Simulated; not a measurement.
# CrFeF5, PBEsol with spin-orbit coupling: a self-consistent calculation at fixed positions

Program: an electronic-structure code (development build), plane waves with its own PAW datasets. The cell is a known structure type with other elements put in, at an estimated volume. It was generated, and needn't be a real material.

## Input

Lengths are in Å, energies in eV and positions fractional. Keys for the starting density, mixing and convergence are left out.

```yaml
crystal:
  lattice:
    - [0.0, 0.0, 3.43130533]
    - [3.51943645, -2.96498444, 1.71565217]
    - [3.51943645, 2.96498444, -1.71565217]
  atoms:
    - { symbol: Cr, position: [0.0, 0.0, 0.0], spin: 3, spin_axis: [0.7166, 0.6037, -0.34933] }
    - { symbol: Fe, position: [0.0, 0.5, 0.5], spin: -4, spin_axis: [0.7166, 0.6037, -0.34933] }
    - { symbol: F, position: [0.0, 0.74, 0.74] }
    - { symbol: F, position: [0.0, 0.26, 0.26] }
    - { symbol: F, position: [0.5, 0.5, 0.5] }
    - { symbol: F, position: [0.71, 0.79, 0.21] }
    - { symbol: F, position: [0.29, 0.21, 0.79] }
kpoints:
  mp_grid: { grid: [6, 4, 4], shift: [0.0, 0.5, 0.5] }
magnetization:
  noncollinear: true
  spin_orbit: true
scf:
  occupations: { method: cold, width: 0.0515 }
hamiltonian:
  pseudopotentials: { kind: paw_fr }
  xc: pbesol
basis:
  ecutwfc: 420
```

## Result

- Free energy: -11798.7680 eV per cell, -1685.5383 eV per atom (its zero depends on the PAW datasets)
- Energy extrapolated to zero smearing: -11798.7680 eV per cell
- Valence electrons: 65
- k-points at the start of the run: 48
- Spin: spinor wavefunctions
- Total spin moment of the cell: about (0.3, 2.6, -0.1) μB

Electrons near each atom are the smooth valence density's integral over a sphere (radii in Å: Cr 1.40, Fe 1.40, F 0.96). The spheres may overlap, only waves up to 11 Å⁻¹ are summed, and the values aren't ionic charges. The spin moments are the program's own, under a smooth weight round each atom that overlaps its neighbours', so an atom can show some of a neighbour's spin and they needn't add up to the total.

| Atom | Electrons | Spin moment (x, y, z), μB |
|---|---|---|
| Cr 1 | 13.86 | 0.33, 3.09, -0.14 |
| Fe 2 | 19.89 | -0.09, -0.86, 0.03 |
| F 3 | 6.87 | 0.02, 0.16, -0.01 |
| F 4 | 6.87 | 0.02, 0.16, -0.01 |
| F 5 | 6.91 | -0.03, -0.24, 0.01 |
| F 6 | 6.82 | 0.01, 0.12, -0.01 |
| F 7 | 6.82 | 0.01, 0.12, -0.01 |

Long-wave Fourier components of the smooth valence density, as its integral over the cell times exp(-iG·r), in electrons:

| h k l | d, Å | Re | Im |
|---|---|---|---|
| 0 0 1 | 4.535 | -6.04 | 0.00 |
| 0 1 0 | 4.535 | -6.04 | 0.00 |
| 0 1 1 | 3.519 | 28.2 | 0.00 |
| 1 0 -1 | 3.084 | -8.21 | 0.00 |
| 1 1 0 | 3.084 | -8.21 | 0.00 |
| 1 0 0 | 2.970 | 23.3 | 0.00 |
| 1 1 -1 | 2.970 | 23.3 | 0.00 |
| 0 1 -1 | 2.965 | 27.3 | 0.00 |
| 1 1 1 | 2.270 | 1.37 | 0.00 |
| 1 -1 -1 | 2.270 | 1.37 | 0.00 |
| 1 0 -2 | 2.270 | 1.37 | 0.00 |
| 1 2 0 | 2.270 | 1.37 | 0.00 |
| 0 0 2 | 2.268 | 4.70 | 0.00 |
| 0 2 0 | 2.268 | 4.70 | 0.00 |

This state isn't known to be the ground state.
